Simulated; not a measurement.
# Fe2Ti2O6, PBE +U: a self-consistent calculation at fixed positions

Program: an electronic-structure code (development build), plane waves with its own PAW datasets. The cell matches entry 9000908 of the Crystallography Open Database, at 1.037 times its volume per atom.

## Input

Lengths are in Å, energies in eV and positions fractional. Keys for the starting density, mixing and convergence are left out.

```yaml
crystal:
  lattice:
    - [2.5900438, 1.49536545, 4.77592903]
    - [-2.5900438, 1.49536545, 4.77592903]
    - [0.0, -2.99072077, 4.77592903]
  atoms:
    - { symbol: Fe, position: [0.3565, 0.3565, 0.3565], spin: 4.0 }
    - { symbol: Fe, position: [0.6435, 0.6435, 0.6435], spin: -4.0 }
    - { symbol: Ti, position: [0.14696, 0.14696, 0.14696], spin: 1.0 }
    - { symbol: Ti, position: [0.85304, 0.85304, 0.85304], spin: -1.0 }
    - { symbol: O, position: [0.56343, 0.95053, 0.22041], spin: 0.0 }
    - { symbol: O, position: [0.22041, 0.56343, 0.95053], spin: 0.0 }
    - { symbol: O, position: [0.95053, 0.22041, 0.56343], spin: 0.0 }
    - { symbol: O, position: [0.43657, 0.04947, 0.77959], spin: 0.0 }
    - { symbol: O, position: [0.77959, 0.43657, 0.04947], spin: 0.0 }
    - { symbol: O, position: [0.04947, 0.77959, 0.43657], spin: 0.0 }
kpoints:
  mp_grid: { grid: [4, 4, 4], shift: [0.5, 0.5, 0.5] }
magnetization:
  spin_polarized: true
scf:
  occupations: { method: fermi_dirac }
hamiltonian:
  pseudopotentials: { kind: paw }
  xc: pbe
  hubbard:
    projectors: all-electron-ortho-atomic
    sites:
      - { species: Fe, l: d, u_eff: 4.57 }
      - { species: Ti, l: d, u_eff: 6.36 }
basis:
  ecutwfc: 420
```

## Result

- Free energy: -17359.2986 eV per cell, -1735.9299 eV per atom (its zero depends on the PAW datasets)
- Energy extrapolated to zero smearing: -17359.2986 eV per cell
- Valence electrons: 92
- k-points at the start of the run: 32 (the crystal's symmetry wasn't imposed)
- Spin: collinear
- Total spin moment of the cell: about 0.0 μB

Electrons near each atom are the smooth valence density's integral over a sphere (radii in Å: Fe 1.40, Ti 1.40, O 0.95). The spheres may overlap, only waves up to 11 Å⁻¹ are summed, and the values aren't ionic charges. The spin moments are the program's own, from other spheres that don't overlap.

| Atom | Electrons | Spin moment, μB |
|---|---|---|
| Fe 1 | 15.23 | 3.44 |
| Fe 2 | 15.23 | -3.44 |
| Ti 3 | 11.64 | -0.01 |
| Ti 4 | 11.64 | 0.01 |
| O 5 | 5.76 | 0.00 |
| O 6 | 5.76 | 0.00 |
| O 7 | 5.76 | 0.00 |
| O 8 | 5.76 | 0.00 |
| O 9 | 5.76 | 0.00 |
| O 10 | 5.76 | 0.00 |

Long-wave Fourier components of the smooth valence density, as its integral over the cell times exp(-iG·r), in electrons:

| h k l | d, Å | Re | Im |
|---|---|---|---|
| 1 1 1 | 4.776 | 4.14 | 0.00 |
| 0 1 0 | 4.281 | -3.40 | 0.00 |
| 1 0 0 | 4.281 | -3.37 | 0.00 |
| 0 0 1 | 4.281 | -3.37 | 0.00 |
| 1 1 0 | 3.802 | -13.5 | 0.00 |
| 0 1 1 | 3.802 | -13.4 | 0.00 |
| 1 0 1 | 3.802 | -13.4 | 0.00 |
| 1 2 1 | 2.799 | -28.6 | 0.00 |
| 2 1 1 | 2.799 | -28.5 | 0.00 |
| 1 1 2 | 2.799 | -28.4 | 0.00 |
| 1 -1 0 | 2.590 | 21.4 | 0.00 |
| 0 1 -1 | 2.590 | 21.5 | 0.00 |
| 1 0 -1 | 2.590 | 21.4 | 0.00 |
| 2 2 1 | 2.415 | 1.74 | 0.00 |

This state isn't known to be the ground state.
